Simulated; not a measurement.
# O8SnH2Rb, PBE: a self-consistent calculation at fixed positions

Program: an electronic-structure code (development build), plane waves with its own PAW datasets. The cell is a known structure type with other elements put in, then strained and with its atoms displaced. It was generated, and needn't be a real material.

## Input

Lengths are in Å, energies in eV and positions fractional. Keys for the starting density, mixing and convergence are left out.

```yaml
crystal:
  lattice:
    - [5.623828, -0.04132, -0.053183]
    - [-2.847698, 4.869396, 0.018714]
    - [-0.069193, -0.011835, 7.452362]
  atoms:
    - { symbol: O, position: [0.319738, 0.630522, 0.497164] }
    - { symbol: O, position: [0.667561, 0.319361, 0.492354] }
    - { symbol: Sn, position: [0.995767, 0.995536, 0.972076] }
    - { symbol: H, position: [0.293095, 0.650033, 0.23459] }
    - { symbol: H, position: [0.649325, 0.350208, 0.746467] }
    - { symbol: O, position: [0.130433, 0.871483, 0.216534] }
    - { symbol: O, position: [0.205135, 0.322992, 0.199743] }
    - { symbol: O, position: [0.709675, 0.843719, 0.189662] }
    - { symbol: O, position: [0.82761, 0.186074, 0.810521] }
    - { symbol: O, position: [0.332888, 0.164772, 0.825118] }
    - { symbol: O, position: [0.809432, 0.619659, 0.832539] }
    - { symbol: Rb, position: [0.996174, 0.999125, 0.524369] }
kpoints:
  mp_grid: { grid: [4, 4, 3], shift: [0.0, 0.5, 0.5] }
magnetization:
  spin_polarized: false
scf:
  occupations: { method: fermi_dirac }
  lower_state_search: "off"
hamiltonian:
  pseudopotentials: { kind: paw }
  xc: pbe
basis:
  ecutwfc: 420
```

## Result

- Free energy: -13833.6368 eV per cell, -1152.8031 eV per atom (its zero depends on the PAW datasets)
- Energy extrapolated to zero smearing: -13833.1834 eV per cell
- Valence electrons: 73
- k-points at the start of the run: 24
- Spin: not polarised

Electrons near each atom are the smooth valence density's integral over a sphere (radii in Å: O 0.95, Sn 1.40, H 0.66, Rb 1.40). The spheres may overlap, only waves up to 11 Å⁻¹ are summed, and the values aren't ionic charges.

| Atom | Electrons |
|---|---|
| O 1 | 5.11 |
| O 2 | 5.11 |
| Sn 3 | 12.42 |
| H 4 | 0.35 |
| H 5 | 0.41 |
| O 6 | 5.27 |
| O 7 | 5.24 |
| O 8 | 5.27 |
| O 9 | 5.34 |
| O 10 | 5.43 |
| O 11 | 5.40 |
| Rb 12 | 7.51 |

Long-wave Fourier components of the smooth valence density, as its integral over the cell times exp(-iG·r), in electrons:

| h k l | d, Å | Re | Im |
|---|---|---|---|
| 0 0 1 | 7.451 | 5.83 | 2.04 |
| 1 -1 0 | 4.896 | 20.0 | -2.70 |
| 0 1 0 | 4.848 | 15.6 | -3.03 |
| 1 0 0 | 4.833 | 17.2 | 1.38 |
| 1 -1 -1 | 4.119 | 4.92 | 0.38 |
| 1 0 -1 | 4.088 | 18.9 | 1.20 |
| 0 1 -1 | 4.070 | 1.55 | 0.23 |
| 1 -1 1 | 4.064 | 19.1 | -4.69 |
| 0 1 1 | 4.058 | 19.7 | -0.14 |
| 1 0 1 | 4.022 | 1.01 | 2.39 |
| 0 0 2 | 3.726 | 1.47 | 5.55 |
| 1 -1 -2 | 2.986 | -3.33 | 2.97 |
| 1 0 -2 | 2.977 | 8.21 | -0.32 |
| 0 1 -2 | 2.959 | -1.44 | 0.95 |

This state isn't known to be the ground state.
